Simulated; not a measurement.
# H3LiEu, r2SCAN: a self-consistent calculation at fixed positions

Program: an electronic-structure code (development build), plane waves with its own PAW datasets. The cell matches entry 1521435 of the Crystallography Open Database, at 0.981 times its volume per atom.

## Input

Lengths are in Å, energies in eV and positions fractional. Keys for the starting density, mixing and convergence are left out.

```yaml
crystal:
  lattice:
    - [3.763311, 0.0, 0.0]
    - [0.0, 3.763311, 0.0]
    - [0.0, 0.0, 3.763311]
  atoms:
    - { symbol: H, position: [0.5, 0.0, 0.0] }
    - { symbol: H, position: [0.0, 0.5, 0.0] }
    - { symbol: H, position: [0.0, 0.0, 0.5] }
    - { symbol: Li, position: [0.0, 0.0, 0.0] }
    - { symbol: Eu, position: [0.5, 0.5, 0.5] }
kpoints:
  mp_grid: { grid: [5, 5, 5], shift: [0.5, 0.5, 0.5] }
magnetization:
  spin_polarized: false
scf:
  occupations: { method: fermi_dirac }
  lower_state_search: standard
hamiltonian:
  pseudopotentials: { kind: paw }
  xc: r2scan
basis:
  ecutwfc: 500
```

## Result

- Free energy: -9028.5807 eV per cell, -1805.7161 eV per atom (its zero depends on the PAW datasets)
- Energy extrapolated to zero smearing: -9028.5037 eV per cell
- Valence electrons: 23
- k-points at the start of the run: 63 (the crystal's symmetry wasn't imposed)
- Spin: not polarised

Electrons near each atom are the smooth valence density's integral over a sphere (radii in Å: H 0.66, Li 1.40, Eu 1.40). The spheres may overlap, only waves up to 11 Å⁻¹ are summed, and the values aren't ionic charges.

| Atom | Electrons |
|---|---|
| H 1 | 0.66 |
| H 2 | 0.66 |
| H 3 | 0.66 |
| Li 4 | 3.15 |
| Eu 5 | 14.74 |

Long-wave Fourier components of the smooth valence density, as its integral over the cell times exp(-iG·r), in electrons:

| h k l | d, Å | Re | Im |
|---|---|---|---|
| 0 0 1 | 3.763 | -8.48 | 0.00 |
| 0 1 0 | 3.763 | -8.48 | 0.00 |
| 1 0 0 | 3.763 | -8.48 | 0.00 |
| 0 1 1 | 2.661 | 9.72 | 0.00 |
| 0 1 -1 | 2.661 | 9.72 | 0.00 |
| 1 0 1 | 2.661 | 9.72 | 0.00 |
| 1 0 -1 | 2.661 | 9.72 | 0.00 |
| 1 1 0 | 2.661 | 9.72 | 0.00 |
| 1 -1 0 | 2.661 | 9.72 | 0.00 |
| 1 1 1 | 2.173 | -6.88 | 0.00 |
| 1 1 -1 | 2.173 | -6.89 | 0.00 |
| 1 -1 1 | 2.173 | -6.89 | 0.00 |
| 1 -1 -1 | 2.173 | -6.89 | 0.00 |
| 0 0 2 | 1.882 | 8.14 | 0.00 |

This state isn't known to be the ground state.
